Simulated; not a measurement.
# Co4B2, a composed functional: a self-consistent calculation at fixed positions

Program: an electronic-structure code (development build), plane waves with its own PAW datasets. The cell is strained, with displaced atoms. It was generated, and needn't be a real material.

## Input

Lengths are in Å, energies in eV and positions fractional. Keys for the starting density, mixing and convergence are left out.

```yaml
crystal:
  lattice:
    - [-2.404712, 2.397477, 2.042581]
    - [2.398361, -2.410936, 2.051029]
    - [2.453286, 2.45951, -2.058577]
  atoms:
    - { symbol: Co, position: [0.308172, 0.374097, 0.311791] }
    - { symbol: Co, position: [0.570043, 0.876789, 0.980782] }
    - { symbol: Co, position: [0.093806, 0.168186, 0.710912] }
    - { symbol: Co, position: [0.948302, 0.568607, 0.028261] }
    - { symbol: B, position: [0.980882, 0.481635, 0.502009] }
    - { symbol: B, position: [0.474955, 0.981323, 0.481777] }
kpoints:
  mp_grid: { grid: [4, 4, 3], shift: [0, 0, 0] }
magnetization:
  spin_polarized: false
scf:
  occupations: { method: fermi_dirac, width: 0.023 }
hamiltonian:
  pseudopotentials: { kind: paw }
  xc: { exchange: pbe, correlation: pbe, exx: { coeff: 0.408 } }
basis:
  ecutwfc: 420
```

## Result

The hybrid ran on the mesh above. Its free energy and density were then corrected to a 6×6×5 mesh, by adding the change that a PBE run showed between the two meshes.

- Free energy: -20799.2307 eV per cell, -3466.5384 eV per atom (its zero depends on the PAW datasets)
- Valence electrons: 74
- k-points at the start of the run: 26
- Spin: not polarised

Electrons near each atom are the smooth valence density's integral over a sphere (radii in Å: Co 1.39, B 1.15). The spheres may overlap, only waves up to 11 Å⁻¹ are summed, and the values aren't ionic charges.

| Atom | Electrons |
|---|---|
| Co 1 | 18.17 |
| Co 2 | 17.73 |
| Co 3 | 18.13 |
| Co 4 | 18.12 |
| B 5 | 3.65 |
| B 6 | 3.37 |

Long-wave Fourier components of the smooth valence density, as the integral over the cell of the density times exp(-iG·r), in electrons:

| h k l | d, Å | Re | Im |
|---|---|---|---|
| 0 0 1 | 3.467 | 15.0 | -0.35 |
| 1 -1 0 | 3.398 | 6.53 | 14.9 |
| 0 1 -1 | 3.140 | -2.84 | 2.98 |
| 1 0 -1 | 3.133 | 3.76 | 4.65 |
| 0 1 0 | 3.124 | -5.27 | -6.03 |
| 1 0 0 | 3.120 | 6.75 | -9.77 |
| 1 -1 1 | 2.428 | -19.8 | 1.14 |
| 1 -1 -1 | 2.425 | -13.1 | -1.42 |
| 1 1 -1 | 2.047 | -34.2 | -6.56 |
| 0 1 -2 | 1.936 | -1.43 | 23.8 |
| 1 0 -2 | 1.934 | -8.12 | 28.5 |
| 0 1 1 | 1.925 | 1.33 | 27.3 |
| 1 0 1 | 1.925 | -3.31 | 19.3 |
| 1 -2 1 | 1.910 | 4.98 | 21.4 |

This state isn't known to be the ground state. Spin polarisation was switched off, and a magnetic state may lie much lower.
